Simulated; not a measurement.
# Ru4Si4Ce2, PBE: a self-consistent calculation at fixed positions

Program: an electronic-structure code (development build), plane waves with its own PAW datasets. The cell is strained, with displaced atoms. It was generated, and needn't be a real material.

## Input

Lengths are in Å, energies in eV and positions fractional. Keys for the starting density, mixing and convergence are left out.

```yaml
crystal:
  lattice:
    - [-2.23897, 6.36586, 4.908704]
    - [4.230039, -0.055006, -0.035415]
    - [2.128957, 2.109735, -4.94005]
  atoms:
    - { symbol: Ru, position: [0.379257, 0.252023, 0.867972] }
    - { symbol: Ru, position: [0.879128, 0.255646, 0.383001] }
    - { symbol: Ru, position: [0.114184, 0.764446, 0.604317] }
    - { symbol: Ru, position: [0.63008, 0.76529, 0.10376] }
    - { symbol: Si, position: [0.190901, 0.372465, 0.454581] }
    - { symbol: Si, position: [0.692392, 0.383213, 0.938799] }
    - { symbol: Si, position: [0.306742, 0.580539, 0.044468] }
    - { symbol: Si, position: [0.817805, 0.612822, 0.550573] }
    - { symbol: Ce, position: [0.000986, 0.984608, 0.010829] }
    - { symbol: Ce, position: [0.502212, 0.984135, 0.527256] }
kpoints:
  mp_grid: { grid: [3, 5, 4], shift: [0.5, 0.5, 0.0] }
magnetization:
  spin_polarized: false
scf:
  occupations: { method: fermi_dirac }
  lower_state_search: "off"
hamiltonian:
  pseudopotentials: { kind: paw }
  xc: pbe
basis:
  ecutwfc: 420
```

## Result

- Free energy: -39217.2720 eV per cell, -3921.7272 eV per atom (its zero depends on the PAW datasets)
- Energy extrapolated to zero smearing: -39217.0697 eV per cell
- Valence electrons: 104
- k-points at the start of the run: 31
- Spin: not polarised

Electrons near each atom are the smooth valence density's integral over a sphere (radii in Å: Ru 1.40, Si 1.40, Ce 1.40). The spheres may overlap, only waves up to 11 Å⁻¹ are summed, and the values aren't ionic charges.

| Atom | Electrons |
|---|---|
| Ru 1 | 15.39 |
| Ru 2 | 15.38 |
| Ru 3 | 15.43 |
| Ru 4 | 15.32 |
| Si 5 | 3.89 |
| Si 6 | 3.85 |
| Si 7 | 3.69 |
| Si 8 | 3.92 |
| Ce 9 | 9.31 |
| Ce 10 | 9.30 |

Long-wave Fourier components of the smooth valence density, as its integral over the cell times exp(-iG·r), in electrons:

| h k l | d, Å | Re | Im |
|---|---|---|---|
| 1 0 0 | 7.759 | 1.27 | 1.08 |
| 0 0 1 | 5.203 | -0.82 | 2.17 |
| 1 0 -1 | 4.914 | -36.9 | 5.42 |
| 1 -1 -1 | 3.908 | 9.27 | 0.64 |
| 1 0 1 | 3.901 | 3.90 | -2.00 |
| 2 0 0 | 3.880 | 9.65 | -0.05 |
| 0 1 0 | 3.861 | 8.79 | 0.70 |
| 1 -1 0 | 3.745 | 1.02 | -0.81 |
| 0 1 1 | 3.691 | 0.72 | 1.23 |
| 2 0 -1 | 3.555 | -1.13 | -2.75 |
| 2 -1 -1 | 3.320 | -0.59 | 1.71 |
| 1 1 0 | 3.226 | -1.13 | 0.92 |
| 2 -1 0 | 3.033 | -25.3 | -3.61 |
| 1 1 1 | 2.955 | -25.3 | 0.04 |

This state isn't known to be the ground state.
